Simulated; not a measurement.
# Sb2Ag6, a composed functional: a self-consistent calculation at fixed positions

Program: an electronic-structure code (development build), plane waves with its own PAW datasets. The cell is strained, with displaced atoms. It was generated, and needn't be a real material.

## Input

Lengths are in Å, energies in eV and positions fractional. Keys for the starting density, mixing and convergence are left out.

```yaml
crystal:
  lattice:
    - [4.77104, 0.044873, 0.060039]
    - [0.055548, 6.008582, -0.027053]
    - [0.065054, -0.023679, 5.145098]
  atoms:
    - { symbol: Sb, position: [0.023411, 0.992711, 0.021373] }
    - { symbol: Sb, position: [0.982643, 0.491125, 0.973825] }
    - { symbol: Ag, position: [0.486336, 0.263653, 0.191067] }
    - { symbol: Ag, position: [0.458858, 0.754647, 0.152796] }
    - { symbol: Ag, position: [0.955522, 0.246212, 0.472945] }
    - { symbol: Ag, position: [0.024837, 0.7171, 0.516021] }
    - { symbol: Ag, position: [0.499684, 0.984692, 0.650382] }
    - { symbol: Ag, position: [0.480422, 0.496176, 0.706178] }
kpoints:
  mp_grid: { grid: [4, 3, 4], shift: [0.0, 0.0, 0.0] }
magnetization:
  spin_polarized: false
scf:
  occupations: { method: fermi_dirac }
  lower_state_search: "off"
hamiltonian:
  pseudopotentials: { kind: paw }
  xc: { exchange: r2scan, correlation: pbe }
basis:
  ecutwfc: 500
```

## Result

- Free energy: -58617.3453 eV per cell, -7327.1682 eV per atom (its zero depends on the PAW datasets)
- Energy extrapolated to zero smearing: -58617.2992 eV per cell
- Valence electrons: 144
- k-points at the start of the run: 26
- Spin: not polarised

Electrons near each atom are the smooth valence density's integral over a sphere (radii in Å: Sb 1.40, Ag 1.40). The spheres may overlap, only waves up to 11 Å⁻¹ are summed, and the values aren't ionic charges.

| Atom | Electrons |
|---|---|
| Sb 1 | 13.19 |
| Sb 2 | 13.22 |
| Ag 3 | 18.15 |
| Ag 4 | 18.19 |
| Ag 5 | 18.16 |
| Ag 6 | 18.15 |
| Ag 7 | 18.07 |
| Ag 8 | 18.20 |

Long-wave Fourier components of the smooth valence density, as its integral over the cell times exp(-iG·r), in electrons:

| h k l | d, Å | Re | Im |
|---|---|---|---|
| 0 1 0 | 6.008 | -4.09 | 0.79 |
| 0 0 1 | 5.144 | -7.08 | -0.40 |
| 1 0 0 | 4.769 | -8.69 | -5.96 |
| 0 1 -1 | 3.926 | 4.17 | 7.48 |
| 0 1 1 | 3.889 | -8.29 | -2.50 |
| 1 1 0 | 3.770 | 6.92 | -1.03 |
| 1 -1 0 | 3.701 | -10.6 | 0.34 |
| 1 0 1 | 3.542 | -10.1 | -5.25 |
| 1 0 -1 | 3.454 | -6.32 | -2.77 |
| 1 1 1 | 3.061 | 0.39 | -9.24 |
| 1 -1 1 | 3.042 | 9.56 | -0.72 |
| 1 1 -1 | 3.021 | 4.94 | -1.42 |
| 0 2 0 | 3.004 | -6.56 | 2.05 |
| 1 -1 -1 | 2.969 | 10.9 | -1.35 |

This state isn't known to be the ground state.
